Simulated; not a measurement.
# K2Mn2Pb2, PBE: a self-consistent calculation at fixed positions

Program: an electronic-structure code (development build), plane waves with its own PAW datasets. The cell is a known structure type with other elements put in, then strained and with its atoms displaced. It was generated, and needn't be a real material.

## Input

Lengths are in Å, energies in eV and positions fractional. Keys for the starting density, mixing and convergence are left out.

```yaml
crystal:
  lattice:
    - [4.81271, 0.015087, -0.006007]
    - [0.015087, 4.818482, 0.001461]
    - [-0.010269, 0.002497, 8.218885]
  atoms:
    - { symbol: K, position: [0.991417, 0.494425, 0.168056] }
    - { symbol: K, position: [0.487859, 0.00259, 0.839795] }
    - { symbol: Mn, position: [0.983846, 0.994243, 0.996155] }
    - { symbol: Mn, position: [0.500626, 0.500214, 0.997602] }
    - { symbol: Pb, position: [0.99402, 0.508221, 0.705603] }
    - { symbol: Pb, position: [0.509281, 0.993255, 0.284572] }
kpoints:
  mp_grid: { grid: [4, 4, 3], shift: [0.5, 0.5, 0.0] }
magnetization:
  spin_polarized: false
scf:
  occupations: { method: fermi_dirac }
  lower_state_search: "off"
hamiltonian:
  pseudopotentials: { kind: paw }
  xc: pbe
basis:
  ecutwfc: 420
```

## Result

- Free energy: -34676.4103 eV per cell, -5779.4017 eV per atom (its zero depends on the PAW datasets)
- Energy extrapolated to zero smearing: -34676.1431 eV per cell
- Valence electrons: 76
- k-points at the start of the run: 24
- Spin: not polarised

Electrons near each atom are the smooth valence density's integral over a sphere (radii in Å: K 1.40, Mn 1.40, Pb 1.40). The spheres may overlap, only waves up to 11 Å⁻¹ are summed, and the values aren't ionic charges.

| Atom | Electrons |
|---|---|
| K 1 | 8.03 |
| K 2 | 8.06 |
| Mn 3 | 14.05 |
| Mn 4 | 14.04 |
| Pb 5 | 11.91 |
| Pb 6 | 11.92 |

Long-wave Fourier components of the smooth valence density, as its integral over the cell times exp(-iG·r), in electrons:

| h k l | d, Å | Re | Im |
|---|---|---|---|
| 0 0 1 | 8.219 | 30.6 | 0.16 |
| 0 1 0 | 4.818 | 0.00 | 1.14 |
| 1 0 0 | 4.813 | -0.05 | 2.23 |
| 0 1 1 | 4.158 | 0.64 | -7.93 |
| 1 0 -1 | 4.158 | -1.79 | -7.26 |
| 0 1 -1 | 4.156 | 1.04 | 8.08 |
| 1 0 1 | 4.149 | -0.04 | 9.22 |
| 0 0 2 | 4.109 | 1.27 | 0.19 |
| 1 1 0 | 3.416 | -5.72 | 0.91 |
| 1 -1 0 | 3.394 | -5.50 | 0.18 |
| 1 1 -1 | 3.156 | 19.9 | 0.30 |
| 1 1 1 | 3.153 | 19.6 | 1.63 |
| 1 -1 -1 | 3.140 | 18.0 | -0.30 |
| 1 -1 1 | 3.135 | 21.5 | 1.07 |

This state isn't known to be the ground state.
